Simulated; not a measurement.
# Sb12Co4, PBE: a self-consistent calculation at fixed positions

Program: an electronic-structure code (development build), plane waves with its own PAW datasets. The cell matches entry 1566759 of the Crystallography Open Database, at 1.010 times its volume per atom.

## Input

Lengths are in Å, energies in eV and positions fractional. Keys for the starting density, mixing and convergence are left out.

```yaml
crystal:
  lattice:
    - [-4.533437, 4.533437, 4.533437]
    - [4.533437, -4.533437, 4.533437]
    - [4.533437, 4.533437, -4.533437]
  atoms:
    - { symbol: Sb, position: [0.49294, 0.33509, 0.15785] }
    - { symbol: Sb, position: [0.17724, 0.33509, 0.84215] }
    - { symbol: Sb, position: [0.50706, 0.66491, 0.84215] }
    - { symbol: Sb, position: [0.82276, 0.66491, 0.15785] }
    - { symbol: Sb, position: [0.15785, 0.49294, 0.33509] }
    - { symbol: Sb, position: [0.84215, 0.17724, 0.33509] }
    - { symbol: Sb, position: [0.84215, 0.50706, 0.66491] }
    - { symbol: Sb, position: [0.15785, 0.82276, 0.66491] }
    - { symbol: Sb, position: [0.33509, 0.15785, 0.49294] }
    - { symbol: Sb, position: [0.33509, 0.84215, 0.17724] }
    - { symbol: Sb, position: [0.66491, 0.84215, 0.50706] }
    - { symbol: Sb, position: [0.66491, 0.15785, 0.82276] }
    - { symbol: Co, position: [0.5, 0.5, 0.5] }
    - { symbol: Co, position: [0.0, 0.0, 0.5] }
    - { symbol: Co, position: [0.5, 0.0, 0.0] }
    - { symbol: Co, position: [0.0, 0.5, 0.0] }
kpoints:
  mp_grid: { grid: [3, 3, 3], shift: [0.5, 0.5, 0.5] }
magnetization:
  spin_polarized: false
scf:
  occupations: { method: fermi_dirac }
  lower_state_search: "off"
hamiltonian:
  pseudopotentials: { kind: paw }
  xc: pbe
basis:
  ecutwfc: 420
```

## Result

- Free energy: -98321.2361 eV per cell, -6145.0773 eV per atom (its zero depends on the PAW datasets)
- Energy extrapolated to zero smearing: -98321.2195 eV per cell
- Valence electrons: 248
- k-points at the start of the run: 4
- Spin: not polarised

Electrons near each atom are the smooth valence density's integral over a sphere (radii in Å: Sb 1.40, Co 1.39). The spheres may overlap, only waves up to 11 Å⁻¹ are summed, and the values aren't ionic charges.

| Atom | Electrons |
|---|---|
| Sb 1 | 13.16 |
| Sb 2 | 13.16 |
| Sb 3 | 13.16 |
| Sb 4 | 13.16 |
| Sb 5 | 13.16 |
| Sb 6 | 13.16 |
| Sb 7 | 13.16 |
| Sb 8 | 13.16 |
| Sb 9 | 13.16 |
| Sb 10 | 13.16 |
| Sb 11 | 13.16 |
| Sb 12 | 13.16 |
| Co 13 | 17.04 |
| Co 14 | 17.04 |
| Co 15 | 17.04 |
| Co 16 | 17.04 |

Long-wave Fourier components of the smooth valence density, as its integral over the cell times exp(-iG·r), in electrons:

| h k l | d, Å | Re | Im |
|---|---|---|---|
| 0 0 1 | 6.411 | -12.6 | 0.00 |
| 0 1 0 | 6.411 | -12.6 | 0.00 |
| 0 1 -1 | 6.411 | -12.6 | 0.00 |
| 1 0 0 | 6.411 | -12.6 | 0.00 |
| 1 0 -1 | 6.411 | -12.6 | 0.00 |
| 1 -1 0 | 6.411 | -12.6 | 0.00 |
| 1 1 -1 | 4.533 | -53.9 | 0.00 |
| 1 -1 1 | 4.533 | -53.9 | 0.00 |
| 1 -1 -1 | 4.533 | -53.9 | 0.00 |
| 0 1 1 | 3.701 | -14.0 | 0.00 |
| 0 1 -2 | 3.701 | -14.0 | 0.00 |
| 0 2 -1 | 3.701 | -14.0 | 0.00 |
| 1 0 1 | 3.701 | -14.0 | 0.00 |
| 1 0 -2 | 3.701 | -14.0 | 0.00 |

This state isn't known to be the ground state.
